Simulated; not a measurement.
# Lu7Te2Pd2, PBE: a self-consistent calculation at fixed positions

Program: an electronic-structure code (development build), plane waves with its own PAW datasets. The cell is strained, with displaced atoms. It was generated, and needn't be a real material.

## Input

Lengths are in Å, energies in eV and positions fractional. Keys for the starting density, mixing and convergence are left out.

```yaml
crystal:
  lattice:
    - [-1.992358, 7.355821, 4.894001]
    - [3.784005, 0.026301, -0.124794]
    - [2.095216, 7.340706, -4.827415]
  atoms:
    - { symbol: Lu, position: [0.004981, 0.012751, 0.993522] }
    - { symbol: Te, position: [0.260318, 0.770119, 0.752815] }
    - { symbol: Lu, position: [0.920046, 0.269088, 0.372433] }
    - { symbol: Lu, position: [0.620984, 0.253172, 0.081394] }
    - { symbol: Pd, position: [0.702548, 0.952088, 0.828401] }
    - { symbol: Pd, position: [0.165769, 0.923658, 0.314044] }
    - { symbol: Lu, position: [0.317685, 0.628155, 0.043348] }
    - { symbol: Lu, position: [0.946011, 0.637471, 0.691921] }
    - { symbol: Lu, position: [0.285838, 0.422583, 0.450404] }
    - { symbol: Lu, position: [0.534964, 0.369763, 0.727691] }
    - { symbol: Te, position: [0.658468, 0.645212, 0.341561] }
kpoints:
  mp_grid: { grid: [3, 5, 3], shift: [0.5, 0.0, 0.5] }
magnetization:
  spin_polarized: false
scf:
  occupations: { method: fermi_dirac }
  lower_state_search: "off"
hamiltonian:
  pseudopotentials: { kind: paw }
  xc: pbe
basis:
  ecutwfc: 420
```

## Result

- Free energy: -131040.3918 eV per cell, -11912.7629 eV per atom (its zero depends on the PAW datasets)
- Energy extrapolated to zero smearing: -131040.2490 eV per cell
- Valence electrons: 243
- k-points at the start of the run: 23
- Spin: not polarised

Electrons near each atom are the smooth valence density's integral over a sphere (radii in Å: Lu 1.40, Te 1.40, Pd 1.40). The spheres may overlap, only waves up to 11 Å⁻¹ are summed, and the values aren't ionic charges.

| Atom | Electrons |
|---|---|
| Lu 1 | 22.83 |
| Te 2 | 14.40 |
| Lu 3 | 22.89 |
| Lu 4 | 22.91 |
| Pd 5 | 17.54 |
| Pd 6 | 17.52 |
| Lu 7 | 23.00 |
| Lu 8 | 22.96 |
| Lu 9 | 22.97 |
| Lu 10 | 23.01 |
| Te 11 | 14.29 |

Long-wave Fourier components of the smooth valence density, as its integral over the cell times exp(-iG·r), in electrons:

| h k l | d, Å | Re | Im |
|---|---|---|---|
| 1 0 0 | 8.061 | 5.96 | -5.34 |
| 0 0 1 | 7.991 | 9.88 | 5.93 |
| 1 0 1 | 7.348 | -27.7 | -0.19 |
| 1 0 -1 | 4.790 | -3.32 | 17.6 |
| 2 0 1 | 4.378 | 0.03 | 2.18 |
| 1 0 2 | 4.345 | 5.23 | -3.96 |
| 2 0 0 | 4.030 | -0.86 | -6.03 |
| 0 0 2 | 3.995 | -5.06 | 19.9 |
| 2 0 2 | 3.674 | -9.99 | -4.52 |
| 0 1 1 | 3.672 | 11.8 | 2.66 |
| 1 -1 0 | 3.646 | 3.86 | -1.32 |
| 1 -1 -1 | 3.595 | -30.3 | 6.12 |
| 0 1 0 | 3.439 | -19.3 | -4.67 |
| 0 1 2 | 3.242 | 6.54 | -2.53 |

This state isn't known to be the ground state.
